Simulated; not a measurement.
# S4K2Sc2, ωPBEh: a self-consistent calculation at fixed positions

Program: an electronic-structure code (development build), plane waves with its own PAW datasets. The cell is a known structure type with other elements put in, then strained and with its atoms displaced. It was generated, and needn't be a real material.

## Input

Lengths are in Å, energies in eV and positions fractional. Keys for the starting density, mixing and convergence are left out.

```yaml
crystal:
  lattice:
    - [1.739035, 3.005579, -0.007476]
    - [-1.685638, 2.97475, 0.010656]
    - [-0.087924, 0.008903, 16.514847]
  atoms:
    - { symbol: S, position: [0.321341, 0.382206, 0.145034] }
    - { symbol: S, position: [0.661944, 0.746935, 0.65142] }
    - { symbol: S, position: [0.394121, 0.308226, 0.363811] }
    - { symbol: S, position: [0.825359, 0.602659, 0.858925] }
    - { symbol: K, position: [0.93753, 0.134949, 0.998905] }
    - { symbol: K, position: [0.97047, 0.103395, 0.500396] }
    - { symbol: Sc, position: [0.950857, 0.039398, 0.26349] }
    - { symbol: Sc, position: [0.036586, 0.998618, 0.754958] }
kpoints:
  mp_grid: { grid: [4, 4, 1], shift: [0, 0, 0] }
magnetization:
  spin_polarized: false
scf:
  occupations: { method: fermi_dirac }
hamiltonian:
  pseudopotentials: { kind: paw }
  xc: wpbeh
basis:
  ecutwfc: 420
```

## Result

The hybrid ran on the mesh above. Its free energy and density were then corrected to a 6×6×1 mesh, by adding the change that a PBE run showed between the two meshes.

- Free energy: -10976.8875 eV per cell, -1372.1109 eV per atom (its zero depends on the PAW datasets)
- Valence electrons: 64
- k-points at the start of the run: 10
- Spin: not polarised

Electrons near each atom are the smooth valence density's integral over a sphere (radii in Å: S 1.32, K 1.40, Sc 1.40). The spheres may overlap, only waves up to 11 Å⁻¹ are summed, and the values aren't ionic charges.

| Atom | Electrons |
|---|---|
| S 1 | 5.31 |
| S 2 | 5.42 |
| S 3 | 5.50 |
| S 4 | 5.47 |
| K 5 | 7.93 |
| K 6 | 7.91 |
| Sc 7 | 9.50 |
| Sc 8 | 9.57 |

Long-wave Fourier components of the smooth valence density, as its integral over the cell times exp(-iG·r), in electrons:

| h k l | d, Å | Re | Im |
|---|---|---|---|
| 0 0 1 | 16.514 | -0.50 | 0.38 |
| 0 0 2 | 8.257 | -8.64 | 2.60 |
| 0 0 3 | 5.505 | 1.32 | -0.99 |
| 0 0 4 | 4.128 | 13.0 | -1.63 |
| 0 0 5 | 3.303 | -1.85 | 0.58 |
| 1 0 0 | 2.995 | 18.3 | 3.97 |
| 1 1 0 | 2.990 | 15.2 | -2.94 |
| 1 0 -1 | 2.951 | 5.19 | -1.93 |
| 0 1 0 | 2.949 | 14.5 | -8.28 |
| 1 1 1 | 2.943 | 7.26 | -2.65 |
| 1 0 1 | 2.942 | -1.85 | 3.14 |
| 1 1 -1 | 2.941 | -8.23 | 2.52 |
| 0 1 1 | 2.908 | -10.8 | 0.23 |
| 0 1 -1 | 2.898 | 5.22 | -1.33 |

This state isn't known to be the ground state.
